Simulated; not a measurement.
# Te2K4O6, PBE: a self-consistent calculation at fixed positions

Program: an electronic-structure code (development build), plane waves with its own PAW datasets. The cell is a known structure type with other elements put in, at an estimated volume. It was generated, and needn't be a real material.

## Input

Lengths are in Å, energies in eV and positions fractional. Keys for the starting density, mixing and convergence are left out.

```yaml
crystal:
  lattice:
    - [0.0, 6.24837, 0.0]
    - [5.419111, -3.124185, 0.0]
    - [0.0, 0.0, -7.222267]
  atoms:
    - { symbol: Te, position: [0.34, 0.68, 0.648] }
    - { symbol: Te, position: [0.66, 0.32, 0.352] }
    - { symbol: K, position: [0.666, 0.332, 0.875] }
    - { symbol: K, position: [0.334, 0.668, 0.125] }
    - { symbol: O, position: [0.766, 0.532, 0.546] }
    - { symbol: O, position: [0.234, 0.468, 0.454] }
    - { symbol: K, position: [0.0, 0.0, 0.5] }
    - { symbol: K, position: [0.0, 0.0, 0.0] }
    - { symbol: O, position: [0.19, 0.81, 0.781] }
    - { symbol: O, position: [0.38, 0.19, 0.219] }
    - { symbol: O, position: [0.81, 0.19, 0.219] }
    - { symbol: O, position: [0.62, 0.81, 0.781] }
kpoints:
  mp_grid: { grid: [4, 4, 3], shift: [0.0, 0.5, 0.0] }
magnetization:
  spin_polarized: false
scf:
  occupations: { method: fermi_dirac }
  lower_state_search: "off"
hamiltonian:
  pseudopotentials: { kind: paw }
  xc: pbe
basis:
  ecutwfc: 420
```

## Result

- Free energy: -23510.8509 eV per cell, -1959.2376 eV per atom (its zero depends on the PAW datasets)
- Energy extrapolated to zero smearing: -23510.7399 eV per cell
- Valence electrons: 104
- k-points at the start of the run: 16
- Spin: not polarised

Electrons near each atom are the smooth valence density's integral over a sphere (radii in Å: Te 1.40, K 1.40, O 0.95). The spheres may overlap, only waves up to 11 Å⁻¹ are summed, and the values aren't ionic charges.

| Atom | Electrons |
|---|---|
| Te 1 | 15.31 |
| Te 2 | 15.31 |
| K 3 | 7.84 |
| K 4 | 7.84 |
| O 5 | 5.70 |
| O 6 | 5.70 |
| K 7 | 7.88 |
| K 8 | 7.89 |
| O 9 | 5.74 |
| O 10 | 5.74 |
| O 11 | 5.74 |
| O 12 | 5.74 |

Long-wave Fourier components of the smooth valence density, as the integral over the cell of the density times exp(-iG·r), in electrons:

| h k l | d, Å | Re | Im |
|---|---|---|---|
| 0 0 1 | 7.222 | -12.6 | 0.00 |
| 0 1 0 | 5.419 | -6.38 | 0.00 |
| 1 0 0 | 5.413 | -9.73 | 0.00 |
| 1 -1 0 | 5.413 | -9.73 | 0.00 |
| 0 1 1 | 4.335 | -16.4 | 0.00 |
| 0 1 -1 | 4.335 | 42.5 | 0.00 |
| 1 0 1 | 4.332 | 8.54 | 0.00 |
| 1 0 -1 | 4.332 | -6.36 | 0.00 |
| 1 -1 1 | 4.332 | -6.36 | 0.00 |
| 1 -1 -1 | 4.332 | 8.54 | 0.00 |
| 0 0 2 | 3.611 | -4.49 | 0.00 |
| 1 1 0 | 3.128 | 37.9 | 0.00 |
| 1 -2 0 | 3.128 | 37.9 | 0.00 |
| 2 -1 0 | 3.124 | 32.7 | 0.00 |

This state isn't known to be the ground state.
